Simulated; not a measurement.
# Mn4Li4O8, r2SCAN: a self-consistent calculation at fixed positions

Program: an electronic-structure code (development build), plane waves with its own PAW datasets. The cell is a known structure type with other elements put in, at an estimated volume. It was generated, and needn't be a real material.

## Input

Lengths are in Å, energies in eV and positions fractional. Keys for the starting density, mixing and convergence are left out.

```yaml
crystal:
  lattice:
    - [5.16654804, 0.0, 0.0]
    - [0.0, 5.16654804, 0.0]
    - [0.0, 0.0, 6.29079619]
  atoms:
    - { symbol: Mn, position: [0.176, 0.176, 0.0] }
    - { symbol: Mn, position: [0.324, 0.676, 0.25] }
    - { symbol: Mn, position: [0.824, 0.824, 0.5] }
    - { symbol: Mn, position: [0.676, 0.324, 0.75] }
    - { symbol: Li, position: [0.811, 0.811, 0.0] }
    - { symbol: Li, position: [0.689, 0.311, 0.25] }
    - { symbol: Li, position: [0.189, 0.189, 0.5] }
    - { symbol: Li, position: [0.311, 0.689, 0.75] }
    - { symbol: O, position: [0.211, 0.835, 0.022] }
    - { symbol: O, position: [0.665, 0.711, 0.272] }
    - { symbol: O, position: [0.789, 0.165, 0.522] }
    - { symbol: O, position: [0.335, 0.289, 0.772] }
    - { symbol: O, position: [0.711, 0.665, 0.728] }
    - { symbol: O, position: [0.165, 0.789, 0.478] }
    - { symbol: O, position: [0.289, 0.335, 0.228] }
    - { symbol: O, position: [0.835, 0.211, 0.978] }
kpoints:
  mp_grid: { grid: [4, 4, 3], shift: [0.0, 0.0, 0.5] }
magnetization:
  spin_polarized: false
scf:
  occupations: { method: fermi_dirac, width: 0.0697 }
  lower_state_search: "off"
hamiltonian:
  pseudopotentials: { kind: paw }
  xc: r2scan
basis:
  ecutwfc: 500
```

## Result

- Free energy: -20989.2649 eV per cell, -1311.8291 eV per atom (its zero depends on the PAW datasets)
- Energy extrapolated to zero smearing: -20989.1957 eV per cell
- Valence electrons: 120
- k-points at the start of the run: 12
- Spin: not polarised

Electrons near each atom are the smooth valence density's integral over a sphere (radii in Å: Mn 1.40, Li 1.40, O 0.95). The spheres may overlap, only waves up to 11 Å⁻¹ are summed, and the values aren't ionic charges.

| Atom | Electrons |
|---|---|
| Mn 1 | 16.54 |
| Mn 2 | 16.54 |
| Mn 3 | 16.54 |
| Mn 4 | 16.54 |
| Li 5 | 3.47 |
| Li 6 | 3.47 |
| Li 7 | 3.47 |
| Li 8 | 3.47 |
| O 9 | 5.84 |
| O 10 | 5.84 |
| O 11 | 5.84 |
| O 12 | 5.84 |
| O 13 | 5.84 |
| O 14 | 5.84 |
| O 15 | 5.84 |
| O 16 | 5.84 |

Long-wave Fourier components of the smooth valence density, as the integral over the cell of the density times exp(-iG·r), in electrons:

| h k l | d, Å | Re | Im |
|---|---|---|---|
| 0 1 1 | 3.993 | 20.9 | -20.9 |
| 0 1 -1 | 3.993 | -20.9 | -20.9 |
| 1 0 1 | 3.993 | -20.9 | -20.9 |
| 1 0 -1 | 3.993 | 20.9 | -20.9 |
| 1 1 0 | 3.653 | 15.3 | 0.00 |
| 1 -1 0 | 3.653 | 15.3 | 0.00 |
| 1 1 1 | 3.159 | 0.00 | -17.8 |
| 1 1 -1 | 3.159 | 0.00 | -17.8 |
| 1 -1 1 | 3.159 | 17.8 | 0.00 |
| 1 -1 -1 | 3.159 | -17.8 | 0.00 |
| 0 1 2 | 2.687 | 32.2 | 0.00 |
| 0 1 -2 | 2.687 | 32.2 | 0.00 |
| 1 0 2 | 2.687 | 32.2 | 0.00 |
| 1 0 -2 | 2.687 | 32.2 | 0.00 |

This state isn't known to be the ground state. Spin polarisation was switched off, and a magnetic state may lie much lower.
